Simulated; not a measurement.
# LaSi2Co2, r2SCAN: a self-consistent calculation at fixed positions

Program: an electronic-structure code (development build), plane waves with its own PAW datasets. The cell is strained, with displaced atoms. It was generated, and needn't be a real material.

## Input

Lengths are in Å, energies in eV and positions fractional. Keys for the starting density, mixing and convergence are left out.

```yaml
crystal:
  lattice:
    - [-0.000175, 3.910271, 0.007045]
    - [3.936767, -0.000175, -0.012226]
    - [1.983632, 1.946212, -4.93704]
  atoms:
    - { symbol: La, position: [0.003983, 0.988002, 0.009242] }
    - { symbol: Si, position: [0.388916, 0.355598, 0.248569] }
    - { symbol: Si, position: [0.63406, 0.635416, 0.764829] }
    - { symbol: Co, position: [0.78289, 0.235259, 0.499609] }
    - { symbol: Co, position: [0.214674, 0.734576, 0.508629] }
kpoints:
  mp_grid: { grid: [5, 5, 4], shift: [0.0, 0.5, 0.5] }
magnetization:
  spin_polarized: false
scf:
  occupations: { method: methfessel_paxton, width: 0.0137 }
  lower_state_search: "off"
hamiltonian:
  pseudopotentials: { kind: paw }
  xc: r2scan
basis:
  ecutwfc: 500
```

## Result

- Free energy: -17808.3892 eV per cell, -3561.6778 eV per atom (its zero depends on the PAW datasets)
- Energy extrapolated to zero smearing: -17808.3892 eV per cell
- Valence electrons: 53
- k-points at the start of the run: 50
- Spin: not polarised

Electrons near each atom are the smooth valence density's integral over a sphere (radii in Å: La 1.40, Si 1.40, Co 1.39). The spheres may overlap, only waves up to 11 Å⁻¹ are summed, and the values aren't ionic charges.

| Atom | Electrons |
|---|---|
| La 1 | 8.39 |
| Si 2 | 3.87 |
| Si 3 | 3.91 |
| Co 4 | 17.06 |
| Co 5 | 17.06 |

Long-wave Fourier components of the smooth valence density, as the integral over the cell of the density times exp(-iG·r), in electrons:

| h k l | d, Å | Re | Im |
|---|---|---|---|
| 0 0 1 | 4.934 | -22.6 | 0.34 |
| 0 1 1 | 3.664 | 1.91 | 0.09 |
| 0 1 0 | 3.649 | 3.15 | 0.34 |
| 1 0 0 | 3.640 | 8.85 | 0.09 |
| 1 0 1 | 3.631 | -2.27 | -0.06 |
| 1 -1 0 | 2.774 | -18.5 | 1.54 |
| 1 1 1 | 2.774 | -18.7 | -2.03 |
| 0 1 2 | 2.532 | 4.75 | -0.10 |
| 1 0 -1 | 2.522 | -1.94 | -0.13 |
| 0 1 -1 | 2.517 | 4.31 | 0.51 |
| 1 0 2 | 2.513 | 7.06 | -0.67 |
| 0 0 2 | 2.467 | 23.9 | -1.37 |
| 1 -1 -1 | 2.425 | 24.2 | -1.43 |
| 1 1 2 | 2.420 | 24.6 | 0.93 |

This state isn't known to be the ground state. Spin polarisation was switched off, and a magnetic state may lie much lower.
